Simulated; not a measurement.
# Mn2Br5TlRb2, r2SCAN: a self-consistent calculation at fixed positions

Program: an electronic-structure code (development build), plane waves with its own PAW datasets. The cell is a crystal's, with a point defect. It was generated, and needn't be a real material.

## Input

Lengths are in Å, energies in eV and positions fractional. Keys for the starting density, mixing and convergence are left out.

```yaml
crystal:
  lattice:
    - [3.821097, 7.137823, 0.122999]
    - [-3.687264, 7.060555, 0.159283]
    - [-0.031049, 0.139464, 6.375813]
  atoms:
    - { symbol: Mn, position: [0.943001, 0.026563, 0.991589] }
    - { symbol: Mn, position: [0.98062, 0.019601, 0.536128] }
    - { symbol: Br, position: [0.156243, 0.157327, 0.247961] }
    - { symbol: Br, position: [0.79403, 0.349341, 0.779778] }
    - { symbol: Br, position: [0.718477, 0.161031, 0.243192] }
    - { symbol: Br, position: [0.835222, 0.879449, 0.779535] }
    - { symbol: Br, position: [0.137706, 0.74484, 0.229292] }
    - { symbol: Tl, position: [0.288596, 0.863672, 0.799402] }
    - { symbol: Rb, position: [0.342088, 0.312449, 0.745479] }
    - { symbol: Rb, position: [0.688729, 0.654611, 0.207493] }
kpoints:
  mp_grid: { grid: [3, 3, 3], shift: [0.5, 0.5, 0.5] }
magnetization:
  spin_polarized: false
scf:
  occupations: { method: fermi_dirac, width: 0.1087 }
  lower_state_search: "off"
hamiltonian:
  pseudopotentials: { kind: paw }
  xc: r2scan
total_charge: -1
basis:
  ecutwfc: 500
```

## Result

- Free energy: -39786.1800 eV per cell, -3978.6180 eV per atom (its zero depends on the PAW datasets)
- Energy extrapolated to zero smearing: -39786.0400 eV per cell
- Valence electrons: 97
- k-points at the start of the run: 14
- Spin: not polarised

Electrons near each atom are the smooth valence density's integral over a sphere (radii in Å: Mn 1.40, Br 1.40, Tl 1.40, Rb 1.40). The spheres may overlap, only waves up to 11 Å⁻¹ are summed, and the values aren't ionic charges.

| Atom | Electrons |
|---|---|
| Mn 1 | 14.97 |
| Mn 2 | 14.28 |
| Br 3 | 6.10 |
| Br 4 | 6.17 |
| Br 5 | 6.35 |
| Br 6 | 6.27 |
| Br 7 | 6.21 |
| Tl 8 | 11.39 |
| Rb 9 | 7.44 |
| Rb 10 | 7.45 |

Long-wave Fourier components of the smooth valence density, as its integral over the cell times exp(-iG·r), in electrons:

| h k l | d, Å | Re | Im |
|---|---|---|---|
| 1 1 0 | 7.093 | 34.8 | -3.13 |
| 1 0 0 | 6.691 | 27.7 | 3.37 |
| 0 1 0 | 6.581 | 34.7 | -0.89 |
| 0 0 1 | 6.372 | 8.70 | 8.70 |
| 1 1 1 | 4.842 | 0.72 | 4.61 |
| 1 1 -1 | 4.644 | 3.13 | -6.32 |
| 0 1 1 | 4.644 | 2.63 | 9.76 |
| 1 0 1 | 4.639 | 6.65 | 2.02 |
| 1 0 -1 | 4.590 | -7.75 | 4.08 |
| 0 1 -1 | 4.514 | 0.54 | -2.81 |
| 2 1 0 | 4.038 | 21.2 | 7.72 |
| 1 2 0 | 3.966 | 32.7 | 2.59 |
| 1 -1 0 | 3.753 | 21.3 | 1.36 |
| 2 2 0 | 3.547 | 9.13 | 1.50 |

This state isn't known to be the ground state.
